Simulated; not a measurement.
# Na, PBEsol: a self-consistent calculation at fixed positions

Program: an electronic-structure code (development build), plane waves with its own PAW datasets. The cell is a known structure type with other elements put in, then strained and with its atoms displaced. It was generated, and needn't be a real material.

## Input

Lengths are in Å, energies in eV and positions fractional. Keys for the starting density, mixing and convergence are left out.

```yaml
crystal:
  lattice:
    - [-0.000608, 2.153247, 2.105655]
    - [2.166062, 0.001697, 2.10335]
    - [2.172225, 2.157105, -0.004466]
  atoms:
    - { symbol: Na, position: [0.963817, 0.021077, 0.023895] }
kpoints:
  mp_grid: { grid: [7, 7, 7], shift: [0.5, 0.0, 0.5] }
magnetization:
  spin_polarized: false
scf:
  occupations: { method: gaussian, width: 0.2972 }
  lower_state_search: "off"
hamiltonian:
  pseudopotentials: { kind: paw }
  xc: pbesol
basis:
  ecutwfc: 420
```

## Result

- Free energy: -1475.3951 eV per cell, -1475.3951 eV per atom (its zero depends on the PAW datasets)
- Energy extrapolated to zero smearing: -1475.3860 eV per cell
- Valence electrons: 9
- k-points at the start of the run: 172
- Spin: not polarised

Electrons near each atom are the smooth valence density's integral over a sphere (radii in Å: Na 1.40). The spheres may overlap, only waves up to 11 Å⁻¹ are summed, and the values aren't ionic charges.

| Atom | Electrons |
|---|---|
| Na 1 | 8.46 |

Long-wave Fourier components of the smooth valence density, as its integral over the cell times exp(-iG·r), in electrons:

| h k l | d, Å | Re | Im |
|---|---|---|---|
| 0 0 1 | 2.480 | 5.99 | -0.91 |
| 1 0 0 | 2.474 | 5.90 | 1.36 |
| 1 1 1 | 2.473 | 6.04 | -0.33 |
| 0 1 0 | 2.471 | 5.99 | -0.80 |
| 0 1 1 | 2.169 | 5.40 | -1.57 |
| 1 0 1 | 2.154 | 5.58 | 0.43 |
| 1 1 0 | 2.107 | 5.49 | 0.52 |
| 1 1 2 | 1.531 | 4.00 | -0.83 |
| 1 -1 0 | 1.527 | 3.82 | 1.43 |
| 1 0 -1 | 1.514 | 3.75 | 1.49 |
| 1 2 1 | 1.509 | 3.94 | -0.75 |
| 0 1 -1 | 1.507 | 4.01 | 0.07 |
| 2 1 1 | 1.506 | 3.94 | 0.69 |
| 0 1 2 | 1.306 | 2.93 | -1.35 |

This state isn't known to be the ground state.
